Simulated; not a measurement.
# B2Ir3Er, r2SCAN: a self-consistent calculation at fixed positions

Program: an electronic-structure code (development build), plane waves with its own PAW datasets. The cell is a crystal's, with a point defect. It was generated, and needn't be a real material.

## Input

Lengths are in Å, energies in eV and positions fractional. Keys for the starting density, mixing and convergence are left out.

```yaml
crystal:
  lattice:
    - [5.391067, 0.113216, -0.098904]
    - [2.597377, -4.761924, -0.04181]
    - [0.121414, 0.006412, -3.142781]
  atoms:
    - { symbol: B, position: [0.33009, 0.323261, 0.035709] }
    - { symbol: Ir, position: [0.683062, 0.667649, 0.985285] }
    - { symbol: Ir, position: [0.490733, 0.518998, 0.46619] }
    - { symbol: Ir, position: [0.021886, 0.4625, 0.51672] }
    - { symbol: B, position: [0.472573, 0.028566, 0.428919] }
    - { symbol: Er, position: [0.045965, 0.004881, 0.929742] }
kpoints:
  mp_grid: { grid: [4, 4, 6], shift: [0.0, 0.0, 0.0] }
magnetization:
  spin_polarized: false
scf:
  occupations: { method: tetrahedron }
hamiltonian:
  pseudopotentials: { kind: paw }
  xc: r2scan
basis:
  ecutwfc: 500
```

## Result

- Free energy: -48250.9694 eV per cell, -8041.8282 eV per atom (its zero depends on the PAW datasets)
- Valence electrons: 79
- k-points at the start of the run: 52
- Spin: not polarised

Electrons near each atom are the smooth valence density's integral over a sphere (radii in Å: B 1.15, Ir 1.40, Er 1.40). The spheres may overlap, only waves up to 11 Å⁻¹ are summed, and the values aren't ionic charges.

| Atom | Electrons |
|---|---|
| B 1 | 3.09 |
| Ir 2 | 17.38 |
| Ir 3 | 16.86 |
| Ir 4 | 16.94 |
| B 5 | 2.67 |
| Er 6 | 20.14 |

Long-wave Fourier components of the smooth valence density, as its integral over the cell times exp(-iG·r), in electrons:

| h k l | d, Å | Re | Im |
|---|---|---|---|
| 0 1 0 | 4.815 | -14.2 | 7.36 |
| 1 0 0 | 4.781 | 8.59 | 2.22 |
| 1 1 0 | 4.617 | 5.84 | -16.8 |
| 0 0 1 | 3.140 | 3.56 | 5.30 |
| 1 -1 0 | 2.808 | 23.2 | 0.17 |
| 1 2 0 | 2.708 | 21.1 | -0.78 |
| 2 1 0 | 2.690 | 3.97 | -8.94 |
| 1 0 1 | 2.689 | 9.01 | 14.1 |
| 1 1 1 | 2.656 | 9.41 | -5.71 |
| 0 1 -1 | 2.633 | 23.5 | 1.48 |
| 0 1 1 | 2.628 | 22.7 | 13.2 |
| 1 0 -1 | 2.565 | 7.51 | -3.04 |
| 1 1 -1 | 2.541 | 4.03 | -11.0 |
| 0 2 0 | 2.408 | 22.8 | -5.30 |

This state isn't known to be the ground state.
